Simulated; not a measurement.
# B2Br6, revPBE: a self-consistent calculation at fixed positions

Program: an electronic-structure code (development build), plane waves with its own PAW datasets. The cell matches entry 1511460 of the Crystallography Open Database, at 1.018 times its volume per atom.

## Input

Lengths are in Å, energies in eV and positions fractional. Keys for the starting density, mixing and convergence are left out.

```yaml
crystal:
  lattice:
    - [6.46963, 0.0, 0.0]
    - [-3.234815, 5.602864, 0.0]
    - [0.0, 0.0, 6.888369]
  atoms:
    - { symbol: B, position: [0.3333, 0.6667, 0.25] }
    - { symbol: B, position: [0.6666, 0.3333, 0.75] }
    - { symbol: Br, position: [0.04715, 0.36314, 0.25] }
    - { symbol: Br, position: [0.68401, 0.04715, 0.75] }
    - { symbol: Br, position: [0.63686, 0.68401, 0.25] }
    - { symbol: Br, position: [0.95285, 0.63686, 0.75] }
    - { symbol: Br, position: [0.31599, 0.95285, 0.25] }
    - { symbol: Br, position: [0.36314, 0.31599, 0.75] }
kpoints:
  mp_grid: { grid: [3, 3, 3], shift: [0.0, 0.0, 0.0] }
magnetization:
  spin_polarized: false
scf:
  occupations: { method: gaussian, width: 0.0122 }
  lower_state_search: "off"
hamiltonian:
  pseudopotentials: { kind: paw }
  xc: revpbe
basis:
  ecutwfc: 420
```

## Result

- Free energy: -17043.6746 eV per cell, -2130.4593 eV per atom (its zero depends on the PAW datasets)
- Energy extrapolated to zero smearing: -17043.6746 eV per cell
- Valence electrons: 48
- k-points at the start of the run: 10
- Spin: not polarised

Electrons near each atom are the smooth valence density's integral over a sphere (radii in Å: B 1.15, Br 1.40). The spheres may overlap, only waves up to 11 Å⁻¹ are summed, and the values aren't ionic charges.

| Atom | Electrons |
|---|---|
| B 1 | 3.07 |
| B 2 | 3.07 |
| Br 3 | 6.20 |
| Br 4 | 6.20 |
| Br 5 | 6.20 |
| Br 6 | 6.20 |
| Br 7 | 6.20 |
| Br 8 | 6.20 |

Long-wave Fourier components of the smooth valence density, as its integral over the cell times exp(-iG·r), in electrons:

| h k l | d, Å | Re | Im |
|---|---|---|---|
| 0 1 0 | 5.603 | -3.33 | 0.00 |
| 1 0 0 | 5.603 | -3.33 | 0.00 |
| 1 -1 0 | 5.603 | -3.33 | 0.00 |
| 0 1 1 | 4.347 | 7.41 | 0.00 |
| 0 1 -1 | 4.347 | -7.41 | 0.00 |
| 1 0 1 | 4.347 | -7.40 | 0.00 |
| 1 0 -1 | 4.347 | 7.40 | 0.00 |
| 1 -1 1 | 4.347 | 7.40 | 0.00 |
| 1 -1 -1 | 4.347 | -7.40 | 0.00 |
| 0 0 2 | 3.444 | -24.2 | 0.00 |
| 1 1 0 | 3.235 | -6.32 | 0.00 |
| 1 -2 0 | 3.235 | -6.32 | 0.00 |
| 2 -1 0 | 3.235 | -6.32 | 0.00 |
| 0 1 2 | 2.934 | 1.85 | 0.00 |

This state isn't known to be the ground state.
